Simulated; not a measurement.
# Cu4Cl4O2, r2SCAN: a self-consistent calculation at fixed positions

Program: an electronic-structure code (development build), plane waves with its own PAW datasets. The cell is a slab in vacuum. It was generated, and needn't be a real material.

## Input

Lengths are in Å, energies in eV and positions fractional. Keys for the starting density, mixing and convergence are left out.

```yaml
crystal:
  lattice:
    - [6.030426, 0.0, 0.0]
    - [2.252748, 5.863102, 0.0]
    - [0.0, 0.0, 20.59299832]
  atoms:
    - { symbol: Cu, position: [0.657263, 0.610433, 0.45767733], spin: 1.0 }
    - { symbol: Cu, position: [0.646826, 0.146211, 0.45589542], spin: 1.0 }
    - { symbol: Cu, position: [0.826429, 0.903108, 0.57256247], spin: 1.0 }
    - { symbol: Cu, position: [0.118097, 0.644931, 0.45798338], spin: 1.0 }
    - { symbol: Cl, position: [0.370535, 0.990251, 0.41276165] }
    - { symbol: Cl, position: [0.246936, 0.666282, 0.55374579] }
    - { symbol: Cl, position: [0.868312, 0.277803, 0.49371189] }
    - { symbol: Cl, position: [0.435163, 0.083758, 0.58723835] }
    - { symbol: O, position: [0.779, 0.830666, 0.48302963] }
    - { symbol: O, position: [0.460476, 0.442751, 0.42163107] }
kpoints:
  mp_grid: { grid: [3, 3, 1], shift: [0.0, 0.5, 0.0] }
magnetization:
  spin_polarized: true
scf:
  occupations: { method: cold, width: 0.1837 }
hamiltonian:
  pseudopotentials: { kind: paw }
  xc: r2scan
efield:
  axis: 3
  dipole_correction: true
basis:
  ecutwfc: 500
```

## Result

- Free energy: -31994.3364 eV per cell, -3199.4336 eV per atom (its zero depends on the PAW datasets)
- Energy extrapolated to zero smearing: -31994.3342 eV per cell
- Valence electrons: 116
- k-points at the start of the run: 5
- Spin: collinear
- Total spin moment of the cell: about 3.9 μB

Electrons near each atom are the smooth valence density's integral over a sphere (radii in Å: Cu 1.40, Cl 1.28, O 0.95). The spheres may overlap, only waves up to 11 Å⁻¹ are summed, and the values aren't ionic charges. The spin moments are the program's own, from other spheres that don't overlap.

| Atom | Electrons | Spin moment, μB |
|---|---|---|
| Cu 1 | 18.83 | 0.58 |
| Cu 2 | 19.15 | 0.56 |
| Cu 3 | 18.34 | 0.49 |
| Cu 4 | 18.40 | 0.49 |
| Cl 5 | 6.18 | 0.19 |
| Cl 6 | 6.25 | 0.14 |
| Cl 7 | 6.51 | 0.12 |
| Cl 8 | 6.18 | 0.10 |
| O 9 | 5.71 | 0.35 |
| O 10 | 5.54 | 0.54 |

Long-wave Fourier components of the smooth valence density, as the integral over the cell of the density times exp(-iG·r), in electrons:

| h k l | d, Å | Re | Im |
|---|---|---|---|
| 0 0 1 | 20.593 | -108 | -8.18 |
| 0 0 2 | 10.296 | 85.5 | 16.3 |
| 0 0 3 | 6.864 | -54.9 | -24.0 |
| 0 1 0 | 5.863 | 5.31 | 20.4 |
| 0 1 1 | 5.639 | -5.60 | -8.91 |
| 0 1 -1 | 5.639 | -1.17 | -29.8 |
| 1 0 0 | 5.629 | -9.29 | 27.7 |
| 1 0 1 | 5.430 | 6.44 | -19.7 |
| 1 0 -1 | 5.430 | 8.82 | -34.0 |
| 0 0 4 | 5.148 | 23.1 | 31.0 |
| 0 1 2 | 5.095 | 2.19 | -2.57 |
| 0 1 -2 | 5.095 | -5.28 | 35.0 |
| 1 1 0 | 5.069 | 1.07 | 34.6 |
| 1 0 2 | 4.939 | -2.18 | 11.5 |

This state isn't known to be the ground state.
